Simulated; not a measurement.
# F12Sb2Mn, a composed functional: a self-consistent calculation at fixed positions

Program: an electronic-structure code (development build), plane waves with its own PAW datasets. The cell matches entry 1535152 of the Crystallography Open Database, at 1.042 times its volume per atom.

## Input

Lengths are in Å, energies in eV and positions fractional. Keys for the starting density, mixing and convergence are left out.

```yaml
crystal:
  lattice:
    - [5.245318, 0.0, 0.0]
    - [2.594582, 4.992644, 0.0]
    - [0.130459, 2.733244, 8.580409]
  atoms:
    - { symbol: F, position: [0.958, 0.2364, 0.5706] }
    - { symbol: F, position: [0.042, 0.7636, 0.4294] }
    - { symbol: F, position: [0.975, 0.2397, 0.8626] }
    - { symbol: F, position: [0.025, 0.7603, 0.1374] }
    - { symbol: Sb, position: [0.23136, 0.99248, 0.76257] }
    - { symbol: Sb, position: [0.76864, 0.00752, 0.23743] }
    - { symbol: F, position: [0.519, 0.7717, 0.9325] }
    - { symbol: F, position: [0.481, 0.2283, 0.0675] }
    - { symbol: Mn, position: [0.5, 0.5, 0.5] }
    - { symbol: F, position: [0.4715, 0.7789, 0.631] }
    - { symbol: F, position: [0.5285, 0.2211, 0.369] }
    - { symbol: F, position: [0.05, 0.7649, 0.7903] }
    - { symbol: F, position: [0.95, 0.2351, 0.2097] }
    - { symbol: F, position: [0.4104, 0.232, 0.6904] }
    - { symbol: F, position: [0.5896, 0.768, 0.3096] }
kpoints:
  mp_grid: { grid: [4, 4, 2], shift: [0.5, 0.0, 0.0] }
magnetization:
  spin_polarized: false
scf:
  occupations: { method: fermi_dirac }
  lower_state_search: "off"
hamiltonian:
  pseudopotentials: { kind: paw }
  xc:
    exchange: { pbe: { weight: 1.0, kappa: 1.143, mu: 0.1267 } }
    correlation: { pbe: { weight: 1.0, beta: 0.059 } }
basis:
  ecutwfc: 420
```

## Result

- Free energy: -26281.2484 eV per cell, -1752.0832 eV per atom (its zero depends on the PAW datasets)
- Energy extrapolated to zero smearing: -26281.0895 eV per cell
- Valence electrons: 129
- k-points at the start of the run: 16
- Spin: not polarised

Electrons near each atom are the smooth valence density's integral over a sphere (radii in Å: F 0.96, Sb 1.40, Mn 1.40). The spheres may overlap, only waves up to 11 Å⁻¹ are summed, and the values aren't ionic charges.

| Atom | Electrons |
|---|---|
| F 1 | 6.71 |
| F 2 | 6.71 |
| F 3 | 6.72 |
| F 4 | 6.72 |
| Sb 5 | 14.25 |
| Sb 6 | 14.25 |
| F 7 | 6.71 |
| F 8 | 6.71 |
| Mn 9 | 13.98 |
| F 10 | 6.72 |
| F 11 | 6.72 |
| F 12 | 6.71 |
| F 13 | 6.71 |
| F 14 | 6.72 |
| F 15 | 6.72 |

Long-wave Fourier components of the smooth valence density, as the integral over the cell of the density times exp(-iG·r), in electrons:

| h k l | d, Å | Re | Im |
|---|---|---|---|
| 0 0 1 | 8.580 | -13.6 | 0.00 |
| 0 1 1 | 4.828 | 12.7 | 0.00 |
| 0 1 0 | 4.757 | 18.7 | 0.00 |
| 1 0 0 | 4.614 | -8.51 | 0.00 |
| 1 1 0 | 4.573 | 16.9 | 0.00 |
| 1 1 1 | 4.335 | 16.9 | 0.00 |
| 1 0 -1 | 4.308 | -16.1 | 0.00 |
| 0 0 2 | 4.290 | -16.0 | 0.00 |
| 1 0 1 | 3.856 | 40.6 | 0.00 |
| 0 1 2 | 3.813 | -40.6 | 0.00 |
| 1 1 -1 | 3.791 | -39.7 | 0.00 |
| 0 1 -1 | 3.710 | 13.1 | 0.00 |
| 1 1 2 | 3.414 | 12.8 | 0.00 |
| 1 0 -2 | 3.372 | -15.0 | 0.00 |

This state isn't known to be the ground state. Spin polarisation was switched off, and a magnetic state may lie much lower.
